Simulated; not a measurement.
# Bi2Zn2, r2SCAN: a self-consistent calculation at fixed positions

Program: an electronic-structure code (development build), plane waves with its own PAW datasets. The cell is a slab in vacuum. It was generated, and needn't be a real material.

## Input

Lengths are in Å, energies in eV and positions fractional. Keys for the starting density, mixing and convergence are left out.

```yaml
crystal:
  lattice:
    - [4.534813, 0.0, 0.0]
    - [2.23324, 3.974478, 0.0]
    - [0.0, 0.0, 21.77027903]
  atoms:
    - { symbol: Bi, position: [0.349753, 0.328824, 0.39044056] }
    - { symbol: Bi, position: [0.652936, 0.689184, 0.56693116] }
    - { symbol: Zn, position: [0.283487, 0.304324, 0.60955944] }
    - { symbol: Zn, position: [0.67078, 0.633725, 0.44153444] }
kpoints:
  mp_grid: { grid: [5, 5, 1], shift: [0.5, 0.0, 0.0] }
magnetization:
  spin_polarized: false
scf:
  occupations: { method: fermi_dirac, width: 0.0243 }
  lower_state_search: "off"
hamiltonian:
  pseudopotentials: { kind: paw }
  xc: r2scan
efield:
  axis: 3
  dipole_correction: true
  amplitude: 0.019
basis:
  ecutwfc: 500
```

## Result

- Free energy: -31471.0782 eV per cell, -7867.7695 eV per atom (its zero depends on the PAW datasets)
- Energy extrapolated to zero smearing: -31471.0708 eV per cell
- Valence electrons: 54
- k-points at the start of the run: 13
- Spin: not polarised

Electrons near each atom are the smooth valence density's integral over a sphere (radii in Å: Bi 1.40, Zn 1.40). The spheres may overlap, only waves up to 11 Å⁻¹ are summed, and the values aren't ionic charges.

| Atom | Electrons |
|---|---|
| Bi 1 | 12.76 |
| Bi 2 | 12.89 |
| Zn 3 | 11.03 |
| Zn 4 | 11.08 |

Long-wave Fourier components of the smooth valence density, as its integral over the cell times exp(-iG·r), in electrons:

| h k l | d, Å | Re | Im |
|---|---|---|---|
| 0 0 1 | 21.770 | -45.2 | -0.09 |
| 0 0 2 | 10.885 | 23.0 | -0.27 |
| 0 0 3 | 7.257 | 2.45 | 0.86 |
| 0 0 4 | 5.443 | -21.2 | -0.93 |
| 0 0 5 | 4.354 | 27.8 | -0.09 |
| 0 1 0 | 3.974 | -18.1 | -1.31 |
| 1 0 0 | 3.954 | -18.2 | -0.75 |
| 1 1 0 | 3.924 | -21.1 | -3.42 |
| 0 1 1 | 3.910 | 14.2 | 0.36 |
| 0 1 -1 | 3.910 | 16.6 | -3.18 |
| 1 0 1 | 3.890 | 15.8 | -0.13 |
| 1 0 -1 | 3.890 | 15.1 | -3.65 |
| 1 1 1 | 3.862 | 20.1 | 1.78 |
| 1 1 -1 | 3.862 | 14.7 | 8.66 |

This state isn't known to be the ground state.
